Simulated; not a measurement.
# ZnWO6Sr2, PBE: a self-consistent calculation at fixed positions

Program: an electronic-structure code (development build), plane waves with its own PAW datasets. The cell matches entry 1541623 of the Crystallography Open Database, at 0.982 times its volume per atom.

## Input

Lengths are in Å, energies in eV and positions fractional. Keys for the starting density, mixing and convergence are left out.

```yaml
crystal:
  lattice:
    - [0.0, 3.954277, 3.954277]
    - [3.954277, 0.0, 3.954277]
    - [3.954277, 3.954277, 0.0]
  atoms:
    - { symbol: Zn, position: [0.5, 0.5, 0.5] }
    - { symbol: W, position: [0.0, 0.0, 0.0] }
    - { symbol: O, position: [0.725, 0.275, 0.275] }
    - { symbol: O, position: [0.275, 0.725, 0.275] }
    - { symbol: O, position: [0.275, 0.725, 0.725] }
    - { symbol: O, position: [0.725, 0.275, 0.725] }
    - { symbol: O, position: [0.275, 0.275, 0.725] }
    - { symbol: O, position: [0.725, 0.725, 0.275] }
    - { symbol: Sr, position: [0.25, 0.25, 0.25] }
    - { symbol: Sr, position: [0.75, 0.75, 0.75] }
kpoints:
  mp_grid: { grid: [4, 4, 4], shift: [0.0, 0.0, 0.0] }
magnetization:
  spin_polarized: false
scf:
  occupations: { method: fermi_dirac }
  lower_state_search: "off"
hamiltonian:
  pseudopotentials: { kind: paw }
  xc: pbe
basis:
  ecutwfc: 420
```

## Result

- Free energy: -24198.5630 eV per cell, -2419.8563 eV per atom (its zero depends on the PAW datasets)
- Energy extrapolated to zero smearing: -24198.5164 eV per cell
- Valence electrons: 82
- k-points at the start of the run: 8
- Spin: not polarised

Electrons near each atom are the smooth valence density's integral over a sphere (radii in Å: Zn 1.40, W 1.40, O 0.95, Sr 1.40). The spheres may overlap, only waves up to 11 Å⁻¹ are summed, and the values aren't ionic charges.

| Atom | Electrons |
|---|---|
| Zn 1 | 14.54 |
| W 2 | 12.09 |
| O 3 | 5.69 |
| O 4 | 5.69 |
| O 5 | 5.69 |
| O 6 | 5.69 |
| O 7 | 5.69 |
| O 8 | 5.69 |
| Sr 9 | 8.03 |
| Sr 10 | 8.03 |

Long-wave Fourier components of the smooth valence density, as its integral over the cell times exp(-iG·r), in electrons:

| h k l | d, Å | Re | Im |
|---|---|---|---|
| 0 0 1 | 4.566 | -4.94 | 0.00 |
| 0 1 0 | 4.566 | -4.94 | 0.00 |
| 1 0 0 | 4.566 | -4.94 | 0.00 |
| 1 1 1 | 4.566 | -4.94 | 0.00 |
| 0 1 1 | 3.954 | 17.2 | 0.00 |
| 1 0 1 | 3.954 | 17.2 | 0.00 |
| 1 1 0 | 3.954 | 17.2 | 0.00 |
| 0 1 -1 | 2.796 | 15.3 | 0.00 |
| 1 0 -1 | 2.796 | 15.3 | 0.00 |
| 1 1 2 | 2.796 | 15.3 | 0.00 |
| 1 2 1 | 2.796 | 15.3 | 0.00 |
| 1 -1 0 | 2.796 | 15.3 | 0.00 |
| 2 1 1 | 2.796 | 15.3 | 0.00 |
| 1 2 2 | 2.385 | -0.98 | 0.00 |

This state isn't known to be the ground state.
